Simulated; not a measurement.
# YPd3, r2SCAN0: a self-consistent calculation at fixed positions

Program: an electronic-structure code (development build), plane waves with its own PAW datasets. The cell matches entry 1522384 of the Crystallography Open Database, at 0.989 times its volume per atom.

## Input

Lengths are in Å, energies in eV and positions fractional. Keys for the starting density, mixing and convergence are left out.

```yaml
crystal:
  lattice:
    - [4.053014, 0.0, 0.0]
    - [0.0, 4.053014, 0.0]
    - [0.0, 0.0, 4.053014]
  atoms:
    - { symbol: "Y", position: [0.0, 0.0, 0.0] }
    - { symbol: Pd, position: [0.0, 0.5, 0.5] }
    - { symbol: Pd, position: [0.5, 0.0, 0.5] }
    - { symbol: Pd, position: [0.5, 0.5, 0.0] }
kpoints:
  mp_grid: { grid: [3, 3, 3], shift: [0, 0, 0] }
magnetization:
  spin_polarized: false
scf:
  occupations: { method: fermi_dirac }
hamiltonian:
  pseudopotentials: { kind: paw }
  xc: r2scan0
basis:
  ecutwfc: 500
```

## Result

The hybrid ran on the mesh above. Its free energy and density were then corrected to a 5×5×5 mesh, by adding the change that an r2SCAN run showed between the two meshes.

- Free energy: -24816.9194 eV per cell, -6204.2299 eV per atom (its zero depends on the PAW datasets)
- Valence electrons: 65
- k-points at the start of the run: 4
- Spin: not polarised

Electrons near each atom are the smooth valence density's integral over a sphere (radii in Å: Y 1.40, Pd 1.40). The spheres may overlap, only waves up to 11 Å⁻¹ are summed, and the values aren't ionic charges.

| Atom | Electrons |
|---|---|
| Y 1 | 9.01 |
| Pd 2 | 17.50 |
| Pd 3 | 17.50 |
| Pd 4 | 17.50 |

Long-wave Fourier components of the smooth valence density, as its integral over the cell times exp(-iG·r), in electrons:

| h k l | d, Å | Re | Im |
|---|---|---|---|
| 0 0 1 | 4.053 | -7.19 | 0.00 |
| 0 1 0 | 4.053 | -7.19 | 0.00 |
| 1 0 0 | 4.053 | -7.19 | 0.00 |
| 0 1 1 | 2.866 | -6.36 | 0.00 |
| 0 1 -1 | 2.866 | -6.36 | 0.00 |
| 1 0 1 | 2.866 | -6.36 | 0.00 |
| 1 0 -1 | 2.866 | -6.36 | 0.00 |
| 1 1 0 | 2.866 | -6.36 | 0.00 |
| 1 -1 0 | 2.866 | -6.36 | 0.00 |
| 1 1 1 | 2.340 | 31.3 | 0.00 |
| 1 1 -1 | 2.340 | 31.3 | 0.00 |
| 1 -1 1 | 2.340 | 31.3 | 0.00 |
| 1 -1 -1 | 2.340 | 31.3 | 0.00 |
| 0 0 2 | 2.026 | 25.6 | 0.00 |

This state isn't known to be the ground state.
